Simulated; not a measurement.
# Th4Zn2, a composed functional: a self-consistent calculation at fixed positions

Program: an electronic-structure code (development build), plane waves with its own PAW datasets. The cell matches entry 2311002 of the Crystallography Open Database, at 0.987 times its volume per atom.

## Input

Lengths are in Å, energies in eV and positions fractional. Keys for the starting density, mixing and convergence are left out.

```yaml
crystal:
  lattice:
    - [0.0, 0.0, 5.614744]
    - [3.782984, -3.782984, 2.807372]
    - [3.782984, 3.782984, -2.807372]
  atoms:
    - { symbol: Th, position: [0.667, 0.5, 0.834] }
    - { symbol: Th, position: [0.167, 0.166, 0.5] }
    - { symbol: Th, position: [0.333, 0.5, 0.166] }
    - { symbol: Th, position: [0.833, 0.834, 0.5] }
    - { symbol: Zn, position: [0.25, 0.0, 0.0] }
    - { symbol: Zn, position: [0.75, 0.0, 0.0] }
kpoints:
  mp_grid: { grid: [4, 4, 4], shift: [0.0, 0.0, 0.0] }
magnetization:
  spin_polarized: false
scf:
  occupations: { method: fermi_dirac }
  lower_state_search: "off"
hamiltonian:
  pseudopotentials: { kind: paw }
  xc: { exchange: rpbe, correlation: pbe }
basis:
  ecutwfc: 420
```

## Result

- Free energy: -59656.9048 eV per cell, -9942.8175 eV per atom (its zero depends on the PAW datasets)
- Energy extrapolated to zero smearing: -59656.7886 eV per cell
- Valence electrons: 72
- k-points at the start of the run: 13
- Spin: not polarised

Electrons near each atom are the smooth valence density's integral over a sphere (radii in Å: Th 1.40, Zn 1.40). The spheres may overlap, only waves up to 11 Å⁻¹ are summed, and the values aren't ionic charges.

| Atom | Electrons |
|---|---|
| Th 1 | 8.62 |
| Th 2 | 8.62 |
| Th 3 | 8.62 |
| Th 4 | 8.62 |
| Zn 5 | 11.42 |
| Zn 6 | 11.42 |

Long-wave Fourier components of the smooth valence density, as its integral over the cell times exp(-iG·r), in electrons:

| h k l | d, Å | Re | Im |
|---|---|---|---|
| 0 0 1 | 5.350 | 13.0 | 0.00 |
| 0 1 0 | 5.350 | 13.0 | 0.00 |
| 0 1 -1 | 3.783 | 7.51 | 0.00 |
| 0 1 1 | 3.783 | 7.51 | 0.00 |
| 1 0 1 | 2.898 | -10.4 | 0.00 |
| 1 0 -2 | 2.898 | 10.4 | 0.00 |
| 1 1 1 | 2.898 | 10.4 | 0.00 |
| 1 1 -2 | 2.898 | -10.4 | 0.00 |
| 1 2 -1 | 2.898 | 10.4 | 0.00 |
| 1 -1 0 | 2.898 | 10.4 | 0.00 |
| 1 -1 -1 | 2.898 | -10.4 | 0.00 |
| 1 2 0 | 2.898 | -10.4 | 0.00 |
| 2 1 -1 | 2.807 | -3.41 | 0.00 |
| 0 0 2 | 2.675 | 18.7 | 0.00 |

This state isn't known to be the ground state.
